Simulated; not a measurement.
# HoRu3, a composed functional: a self-consistent calculation at fixed positions

Program: an electronic-structure code (development build), plane waves with its own PAW datasets. The cell is a known structure type with other elements put in, then strained and with its atoms displaced. It was generated, and needn't be a real material.

## Input

Lengths are in Å, energies in eV and positions fractional. Keys for the starting density, mixing and convergence are left out.

```yaml
crystal:
  lattice:
    - [4.129337, -0.017714, -0.096693]
    - [-0.017714, 4.105962, -0.035783]
    - [-0.096693, -0.035783, 4.08533]
  atoms:
    - { symbol: Ho, position: [0.993645, 0.012676, 0.030618] }
    - { symbol: Ru, position: [0.009705, 0.501617, 0.506587] }
    - { symbol: Ru, position: [0.508725, 0.998388, 0.496477] }
    - { symbol: Ru, position: [0.524345, 0.490933, 0.012637] }
kpoints:
  mp_grid: { grid: [4, 5, 5], shift: [0.5, 0.5, 0.0] }
magnetization:
  spin_polarized: false
scf:
  occupations: { method: fermi_dirac }
  lower_state_search: "off"
hamiltonian:
  pseudopotentials: { kind: paw }
  xc:
    exchange: { pbe: { weight: 1.0, kappa: 1.223, mu: 0.1719 } }
    correlation: pbe
basis:
  ecutwfc: 420
```

## Result

- Free energy: -28803.0546 eV per cell, -7200.7636 eV per atom (its zero depends on the PAW datasets)
- Energy extrapolated to zero smearing: -28802.7388 eV per cell
- Valence electrons: 69
- k-points at the start of the run: 50
- Spin: not polarised

Electrons near each atom are the smooth valence density's integral over a sphere (radii in Å: Ho 1.40, Ru 1.40). The spheres may overlap, only waves up to 11 Å⁻¹ are summed, and the values aren't ionic charges.

| Atom | Electrons |
|---|---|
| Ho 1 | 19.27 |
| Ru 2 | 15.00 |
| Ru 3 | 15.01 |
| Ru 4 | 15.00 |

Long-wave Fourier components of the smooth valence density, as its integral over the cell times exp(-iG·r), in electrons:

| h k l | d, Å | Re | Im |
|---|---|---|---|
| 1 0 0 | 4.126 | 4.31 | 2.43 |
| 0 1 0 | 4.105 | 4.16 | -1.74 |
| 0 0 1 | 4.082 | 3.85 | -3.84 |
| 1 0 -1 | 2.973 | 3.56 | 3.27 |
| 1 -1 0 | 2.924 | 3.64 | 0.71 |
| 0 1 -1 | 2.921 | 3.91 | 0.62 |
| 1 1 0 | 2.897 | 3.89 | -0.34 |
| 0 1 1 | 2.869 | 3.41 | -4.11 |
| 1 0 1 | 2.836 | 4.02 | 0.77 |
| 1 1 -1 | 2.415 | 33.9 | 0.87 |
| 1 -1 -1 | 2.401 | 33.2 | 1.75 |
| 1 -1 1 | 2.354 | 32.7 | -3.88 |
| 1 1 1 | 2.313 | 31.9 | -4.71 |
| 2 0 0 | 2.063 | 27.4 | -2.44 |

This state isn't known to be the ground state.
